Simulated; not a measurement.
# HSi, r2SCAN: a self-consistent calculation at fixed positions

Program: an electronic-structure code (development build), plane waves with its own PAW datasets. The system is an isolated atom, molecule or cluster in a periodic box.

## Input

Lengths are in Å, energies in eV and positions fractional. Keys for the starting density, mixing and convergence are left out.

```yaml
crystal:
  lattice:
    - [10.670971, 0.0, 0.0]
    - [0.0, 11.839013, 0.0]
    - [0.0, 0.0, 10.00191]
  atoms:
    - { symbol: H, position: [0.483468426, 0.560574366, 0.505162915], spin: 0.5 }
    - { symbol: Si, position: [0.516531574, 0.439425634, 0.494837085], spin: 0.5 }
kpoints:
  mp_grid: { grid: [1, 1, 1], shift: [0.0, 0.0, 0.0] }
magnetization:
  spin_polarized: true
scf:
  occupations: { method: fermi_dirac, width: 0.0278 }
hamiltonian:
  pseudopotentials: { kind: paw }
  xc: r2scan
basis:
  ecutwfc: 500
```

## Result

- Free energy: -651.1219 eV per cell, -325.5609 eV per atom (its zero depends on the PAW datasets)
- Energy extrapolated to zero smearing: -651.1219 eV per cell
- Valence electrons: 5
- k-points at the start of the run: 1
- Spin: collinear
- Total spin moment of the cell: about 1.0 μB

Electrons near each atom are the smooth valence density's integral over a sphere (radii in Å: H 0.66, Si 1.40). The spheres may overlap, only waves up to 11 Å⁻¹ are summed, and the values aren't ionic charges. The spin moments are the program's own, from other spheres that don't overlap.

| Atom | Electrons | Spin moment, μB |
|---|---|---|
| H 1 | 0.74 | -0.01 |
| Si 2 | 2.92 | 0.06 |

Long-wave Fourier components of the smooth valence density, as its integral over the cell times exp(-iG·r), in electrons:

| h k l | d, Å | Re | Im |
|---|---|---|---|
| 0 1 0 | 11.839 | -4.24 | -1.01 |
| 1 0 0 | 10.671 | -4.53 | 0.28 |
| 0 0 1 | 10.002 | -4.51 | -0.09 |
| 1 1 0 | 7.926 | 4.04 | 0.65 |
| 1 -1 0 | 7.926 | 3.67 | -1.09 |
| 0 1 1 | 7.640 | 3.81 | 0.94 |
| 0 1 -1 | 7.640 | 3.87 | 0.79 |
| 1 0 1 | 7.298 | 4.26 | -0.17 |
| 1 0 -1 | 7.298 | 3.95 | -0.29 |
| 1 1 1 | 6.212 | -3.77 | -0.66 |
| 1 1 -1 | 6.212 | -3.56 | -0.46 |
| 1 -1 1 | 6.212 | -3.49 | 0.92 |
| 1 -1 -1 | 6.212 | -3.18 | 0.94 |
| 0 2 0 | 5.920 | 2.52 | 1.27 |

This state isn't known to be the ground state.
